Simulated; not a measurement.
# NCH5, PBE: a self-consistent calculation at fixed positions

Program: an electronic-structure code (development build), plane waves with its own PAW datasets. The system is an isolated atom, molecule or cluster in a periodic box.

## Input

Lengths are in Å, energies in eV and positions fractional. Keys for the starting density, mixing and convergence are left out.

```yaml
crystal:
  lattice:
    - [10.587103, 0.0, 0.0]
    - [0.0, 9.775312, 0.0]
    - [0.0, 0.0, 9.652364]
  atoms:
    - { symbol: "N", position: [0.571070559, 0.453967746, 0.510525598] }
    - { symbol: C, position: [0.442728812, 0.507255837, 0.503501062] }
    - { symbol: H, position: [0.582744984, 0.406566592, 0.411745284] }
    - { symbol: H, position: [0.624607831, 0.527737825, 0.52885081] }
    - { symbol: H, position: [0.447780857, 0.593433408, 0.432451615] }
    - { symbol: H, position: [0.420465013, 0.559101919, 0.588254716] }
    - { symbol: H, position: [0.375392169, 0.443040134, 0.462002049] }
kpoints:
  mp_grid: { grid: [1, 1, 1], shift: [0.0, 0.0, 0.0] }
magnetization:
  spin_polarized: false
scf:
  occupations: { method: fermi_dirac }
  lower_state_search: "off"
hamiltonian:
  pseudopotentials: { kind: paw }
  xc: pbe
basis:
  ecutwfc: 420
```

## Result

- Free energy: -714.5676 eV per cell, -102.0811 eV per atom (its zero depends on the PAW datasets)
- Energy extrapolated to zero smearing: -714.5676 eV per cell
- Valence electrons: 14
- k-points at the start of the run: 1
- Spin: not polarised

Electrons near each atom are the smooth valence density's integral over a sphere (radii in Å: N 1.02, C 1.06, H 0.66). The spheres may overlap, only waves up to 11 Å⁻¹ are summed, and the values aren't ionic charges.

| Atom | Electrons |
|---|---|
| N 1 | 5.51 |
| C 2 | 4.91 |
| H 3 | 0.88 |
| H 4 | 1.14 |
| H 5 | 0.90 |
| H 6 | 1.02 |
| H 7 | 0.95 |

Long-wave Fourier components of the smooth valence density, as its integral over the cell times exp(-iG·r), in electrons:

| h k l | d, Å | Re | Im |
|---|---|---|---|
| 1 0 0 | 10.587 | -11.9 | 0.47 |
| 0 1 0 | 9.775 | -12.7 | -1.13 |
| 0 0 1 | 9.652 | -13.0 | 0.08 |
| 1 1 0 | 7.182 | 11.8 | 0.51 |
| 1 -1 0 | 7.182 | 9.89 | -1.29 |
| 1 0 1 | 7.133 | 11.0 | -0.55 |
| 1 0 -1 | 7.133 | 11.1 | -0.42 |
| 0 1 1 | 6.868 | 11.7 | 0.95 |
| 0 1 -1 | 6.868 | 11.9 | 1.23 |
| 1 1 1 | 5.762 | -10.8 | -0.33 |
| 1 1 -1 | 5.762 | -11.1 | -0.59 |
| 1 -1 1 | 5.762 | -9.21 | 1.40 |
| 1 -1 -1 | 5.762 | -9.25 | 1.18 |
| 2 0 0 | 5.294 | 6.93 | -0.70 |

This state isn't known to be the ground state.
